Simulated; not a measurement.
# Nb2P2, a composed functional: a self-consistent calculation at fixed positions

Program: an electronic-structure code (development build), plane waves with its own PAW datasets. The cell is a known structure type with other elements put in, at an estimated volume. It was generated, and needn't be a real material.

## Input

Lengths are in Å, energies in eV and positions fractional. Keys for the starting density, mixing and convergence are left out.

```yaml
crystal:
  lattice:
    - [0.0, 3.304233, 0.0]
    - [3.304233, 0.0, 0.0]
    - [1.652117, 1.652117, -5.650934]
  atoms:
    - { symbol: Nb, position: [0.0, 0.0, 0.0] }
    - { symbol: Nb, position: [0.75, 0.25, 0.5] }
    - { symbol: P, position: [0.5, 0.5, 0.0] }
    - { symbol: P, position: [0.25, 0.75, 0.5] }
kpoints:
  mp_grid: { grid: [6, 6, 3], shift: [0.0, 0.0, 0.0] }
magnetization:
  spin_polarized: false
scf:
  occupations: { method: cold, width: 0.0117 }
  lower_state_search: "off"
hamiltonian:
  pseudopotentials: { kind: paw }
  xc: { exchange: r2scan, correlation: pbe }
basis:
  ecutwfc: 500
```

## Result

- Free energy: -10645.5359 eV per cell, -2661.3840 eV per atom (its zero depends on the PAW datasets)
- Energy extrapolated to zero smearing: -10645.5359 eV per cell
- Valence electrons: 36
- k-points at the start of the run: 34
- Spin: not polarised

Electrons near each atom are the smooth valence density's integral over a sphere (radii in Å: Nb 1.40, P 1.39). The spheres may overlap, only waves up to 11 Å⁻¹ are summed, and the values aren't ionic charges.

| Atom | Electrons |
|---|---|
| Nb 1 | 11.77 |
| Nb 2 | 11.77 |
| P 3 | 5.28 |
| P 4 | 5.28 |

Long-wave Fourier components of the smooth valence density, as its integral over the cell times exp(-iG·r), in electrons:

| h k l | d, Å | Re | Im |
|---|---|---|---|
| 0 1 0 | 3.171 | 5.22 | -5.22 |
| 0 1 1 | 3.171 | 5.22 | 5.22 |
| 1 0 0 | 3.171 | 5.22 | 5.22 |
| 1 0 1 | 3.171 | 5.22 | -5.22 |
| 0 0 2 | 2.825 | 15.9 | 0.00 |
| 0 1 -1 | 2.484 | 4.23 | 4.23 |
| 1 0 -1 | 2.484 | 4.23 | -4.23 |
| 0 1 2 | 2.484 | 4.23 | -4.23 |
| 1 0 2 | 2.484 | 4.23 | 4.23 |
| 1 1 0 | 2.159 | 9.53 | 0.00 |
| 1 1 2 | 2.159 | 9.53 | 0.00 |
| 1 -1 1 | 2.159 | 9.51 | 0.00 |
| 1 -1 -1 | 2.159 | 9.51 | 0.00 |
| 0 1 -2 | 1.866 | 3.02 | -3.02 |

This state isn't known to be the ground state.
